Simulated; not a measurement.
# I2O8Bi2, r2SCAN: a self-consistent calculation at fixed positions

Program: an electronic-structure code (development build), plane waves with its own PAW datasets. The cell is a known structure type with other elements put in, at an estimated volume. It was generated, and needn't be a real material.

## Input

Lengths are in Å, energies in eV and positions fractional. Keys for the starting density, mixing and convergence are left out.

```yaml
crystal:
  lattice:
    - [0.0, 5.731823, 0.0]
    - [5.731823, 0.0, 0.0]
    - [2.865911, 2.865911, -6.313825]
  atoms:
    - { symbol: I, position: [0.875, 0.625, 0.75] }
    - { symbol: I, position: [0.125, 0.375, 0.25] }
    - { symbol: O, position: [0.2637, 0.1784, 0.4024] }
    - { symbol: O, position: [0.6784, 0.3339, 0.9024] }
    - { symbol: O, position: [0.8339, 0.4192, 0.4024] }
    - { symbol: O, position: [0.9192, 0.7637, 0.9024] }
    - { symbol: O, position: [0.7363, 0.8216, 0.5976] }
    - { symbol: O, position: [0.3216, 0.6661, 0.0976] }
    - { symbol: O, position: [0.1661, 0.5808, 0.5976] }
    - { symbol: O, position: [0.0808, 0.2363, 0.0976] }
    - { symbol: Bi, position: [0.375, 0.125, 0.75] }
    - { symbol: Bi, position: [0.625, 0.875, 0.25] }
kpoints:
  mp_grid: { grid: [4, 4, 3], shift: [0.0, 0.0, 0.0] }
magnetization:
  spin_polarized: false
scf:
  occupations: { method: fermi_dirac, width: 0.0591 }
  lower_state_search: "off"
hamiltonian:
  pseudopotentials: { kind: paw }
  xc: r2scan
basis:
  ecutwfc: 500
```

## Result

- Free energy: -44403.9313 eV per cell, -3700.3276 eV per atom (its zero depends on the PAW datasets)
- Energy extrapolated to zero smearing: -44403.8972 eV per cell
- Valence electrons: 112
- k-points at the start of the run: 26
- Spin: not polarised

Electrons near each atom are the smooth valence density's integral over a sphere (radii in Å: I 1.40, O 0.95, Bi 1.40). The spheres may overlap, only waves up to 11 Å⁻¹ are summed, and the values aren't ionic charges.

| Atom | Electrons |
|---|---|
| I 1 | 17.66 |
| I 2 | 17.66 |
| O 3 | 5.84 |
| O 4 | 5.84 |
| O 5 | 5.84 |
| O 6 | 5.84 |
| O 7 | 5.84 |
| O 8 | 5.84 |
| O 9 | 5.84 |
| O 10 | 5.84 |
| Bi 11 | 12.42 |
| Bi 12 | 12.42 |

Long-wave Fourier components of the smooth valence density, as its integral over the cell times exp(-iG·r), in electrons:

| h k l | d, Å | Re | Im |
|---|---|---|---|
| 0 1 0 | 5.219 | -12.2 | 0.00 |
| 0 1 1 | 5.219 | -12.2 | 0.00 |
| 1 0 0 | 5.219 | 12.2 | 0.00 |
| 1 0 1 | 5.219 | -12.2 | 0.00 |
| 1 1 2 | 3.411 | 42.6 | 0.00 |
| 1 1 0 | 3.411 | -42.6 | 0.00 |
| 1 -1 1 | 3.411 | 42.6 | 0.00 |
| 1 -1 -1 | 3.411 | -42.6 | 0.00 |
| 0 1 2 | 3.393 | 11.4 | 0.00 |
| 0 1 -1 | 3.393 | 11.4 | 0.00 |
| 1 0 2 | 3.393 | -11.4 | 0.00 |
| 1 0 -1 | 3.393 | 11.4 | 0.00 |
| 0 0 2 | 3.157 | -24.3 | 0.00 |
| 0 2 1 | 2.866 | 19.1 | 0.00 |

This state isn't known to be the ground state.
